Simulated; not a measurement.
# Ga2Mn6N2, a composed functional: a self-consistent calculation at fixed positions

Program: an electronic-structure code (development build), plane waves with its own PAW datasets. The cell is strained, with displaced atoms. It was generated, and needn't be a real material.

## Input

Lengths are in Å, energies in eV and positions fractional. Keys for the starting density, mixing and convergence are left out.

```yaml
crystal:
  lattice:
    - [3.923489, 0.076641, -3.94573]
    - [0.044683, 3.826675, -0.031958]
    - [3.915626, 0.012725, 3.937866]
  atoms:
    - { symbol: Ga, position: [0.015612, 0.001207, 0.968171] }
    - { symbol: Ga, position: [0.504955, 0.993621, 0.496793] }
    - { symbol: Mn, position: [0.228017, 0.522519, 0.797585] }
    - { symbol: Mn, position: [0.760206, 0.515257, 0.240793] }
    - { symbol: Mn, position: [0.962295, 0.001506, 0.510809] }
    - { symbol: Mn, position: [0.485287, 0.996793, 0.029621] }
    - { symbol: Mn, position: [0.233292, 0.485205, 0.25478] }
    - { symbol: Mn, position: [0.742648, 0.458822, 0.721012] }
    - { symbol: "N", position: [0.003749, 0.494041, 0.502612] }
    - { symbol: "N", position: [0.495285, 0.514322, 0.012847] }
kpoints:
  mp_grid: { grid: [3, 5, 3], shift: [0.5, 0.5, 0.0] }
magnetization:
  spin_polarized: false
scf:
  occupations: { method: fermi_dirac }
  lower_state_search: "off"
hamiltonian:
  pseudopotentials: { kind: paw }
  xc: { exchange: r2scan, correlation: pbe }
basis:
  ecutwfc: 500
```

## Result

- Free energy: -31767.7161 eV per cell, -3176.7716 eV per atom (its zero depends on the PAW datasets)
- Energy extrapolated to zero smearing: -31767.4524 eV per cell
- Valence electrons: 126
- k-points at the start of the run: 23
- Spin: not polarised

Electrons near each atom are the smooth valence density's integral over a sphere (radii in Å: Ga 1.40, Mn 1.40, N 1.02). The spheres may overlap, only waves up to 11 Å⁻¹ are summed, and the values aren't ionic charges.

| Atom | Electrons |
|---|---|
| Ga 1 | 12.32 |
| Ga 2 | 12.16 |
| Mn 3 | 15.04 |
| Mn 4 | 14.96 |
| Mn 5 | 15.18 |
| Mn 6 | 15.15 |
| Mn 7 | 15.03 |
| Mn 8 | 14.97 |
| N 9 | 5.23 |
| N 10 | 5.20 |

Long-wave Fourier components of the smooth valence density, as the integral over the cell of the density times exp(-iG·r), in electrons:

| h k l | d, Å | Re | Im |
|---|---|---|---|
| 1 0 0 | 5.563 | 3.13 | 1.06 |
| 0 0 1 | 5.553 | 1.46 | -0.58 |
| 1 0 -1 | 3.941 | -9.49 | -14.6 |
| 1 0 1 | 3.919 | -10.6 | -5.26 |
| 0 1 0 | 3.825 | -10.2 | -0.66 |
| 1 1 0 | 3.194 | -0.85 | 0.34 |
| 0 1 1 | 3.157 | -0.50 | 3.00 |
| 0 1 -1 | 3.143 | -3.26 | -0.24 |
| 1 -1 0 | 3.112 | -5.36 | 2.14 |
| 2 0 0 | 2.781 | 3.00 | -0.27 |
| 0 0 2 | 2.777 | 4.71 | -0.32 |
| 1 1 1 | 2.769 | 3.02 | 10.1 |
| 1 1 -1 | 2.768 | 3.88 | -11.2 |
| 1 -1 -1 | 2.723 | 3.21 | 0.17 |

This state isn't known to be the ground state. Spin polarisation was switched off, and a magnetic state may lie much lower.
